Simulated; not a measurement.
# TeClS2Cu3, r2SCAN +U: a self-consistent calculation at fixed positions

Program: an electronic-structure code (development build), plane waves with its own PAW datasets. The cell is a crystal's, with a point defect. It was generated, and needn't be a real material.

## Input

Lengths are in Å, energies in eV and positions fractional. Keys for the starting density, mixing and convergence are left out.

```yaml
crystal:
  lattice:
    - [3.639388, 2.00308, 3.491209]
    - [-3.587465, 2.023946, 3.423301]
    - [0.044031, -4.201842, 3.564401]
  atoms:
    - { symbol: Te, position: [0.253976, 0.24026, 0.246741] }
    - { symbol: Cl, position: [0.573169, 0.570267, 0.575961] }
    - { symbol: S, position: [0.981153, 0.466976, 0.978201] }
    - { symbol: S, position: [0.982759, 0.962137, 0.467044] }
    - { symbol: Cu, position: [0.78113, 0.19311, 0.772104] }
    - { symbol: Cu, position: [0.770842, 0.773164, 0.20388] }
    - { symbol: Cu, position: [0.19355, 0.77858, 0.774475] }
kpoints:
  mp_grid: { grid: [4, 4, 4], shift: [0.0, 0.0, 0.0] }
magnetization:
  spin_polarized: true
scf:
  occupations: { method: cold, width: 0.0629 }
hamiltonian:
  pseudopotentials: { kind: paw }
  xc: r2scan
  hubbard:
    projectors: all-electron-ortho-atomic
    sites: [{ species: Cu, l: d, u_eff: 6.63 }]
    double_counting: amf
basis:
  ecutwfc: 500
```

## Result

- Free energy: -29784.0000 eV per cell, -4254.8571 eV per atom (its zero depends on the PAW datasets)
- Energy extrapolated to zero smearing: -29784.0000 eV per cell
- Valence electrons: 92
- k-points at the start of the run: 36
- Spin: collinear, with every site's spin moment under 0.01 μB

Electrons near each atom are the smooth valence density's integral over a sphere (radii in Å: Te 1.40, Cl 1.28, S 1.32, Cu 1.40). The spheres may overlap, only waves up to 11 Å⁻¹ are summed, and the values aren't ionic charges.

| Atom | Electrons |
|---|---|
| Te 1 | 14.15 |
| Cl 2 | 6.29 |
| S 3 | 5.48 |
| S 4 | 5.52 |
| Cu 5 | 18.38 |
| Cu 6 | 18.44 |
| Cu 7 | 18.53 |

Long-wave Fourier components of the smooth valence density, as its integral over the cell times exp(-iG·r), in electrons:

| h k l | d, Å | Re | Im |
|---|---|---|---|
| 0 0 1 | 5.424 | 5.22 | 6.79 |
| 1 0 0 | 5.353 | 15.5 | 8.31 |
| 0 1 0 | 5.297 | 7.22 | 7.38 |
| 1 0 1 | 4.084 | 7.98 | 7.17 |
| 0 1 1 | 4.011 | 1.20 | 3.51 |
| 1 1 0 | 3.939 | 7.81 | 5.87 |
| 1 -1 0 | 3.613 | 3.92 | -0.66 |
| 0 1 -1 | 3.602 | -3.84 | -1.00 |
| 1 0 -1 | 3.585 | 2.72 | -2.26 |
| 1 1 1 | 3.491 | -8.03 | 57.8 |
| 1 -1 1 | 3.027 | -8.69 | -46.9 |
| 1 -1 -1 | 2.987 | -6.34 | 47.5 |
| 1 1 -1 | 2.951 | -6.90 | -48.4 |
| 0 0 2 | 2.712 | -41.0 | -0.97 |

This state isn't known to be the ground state.
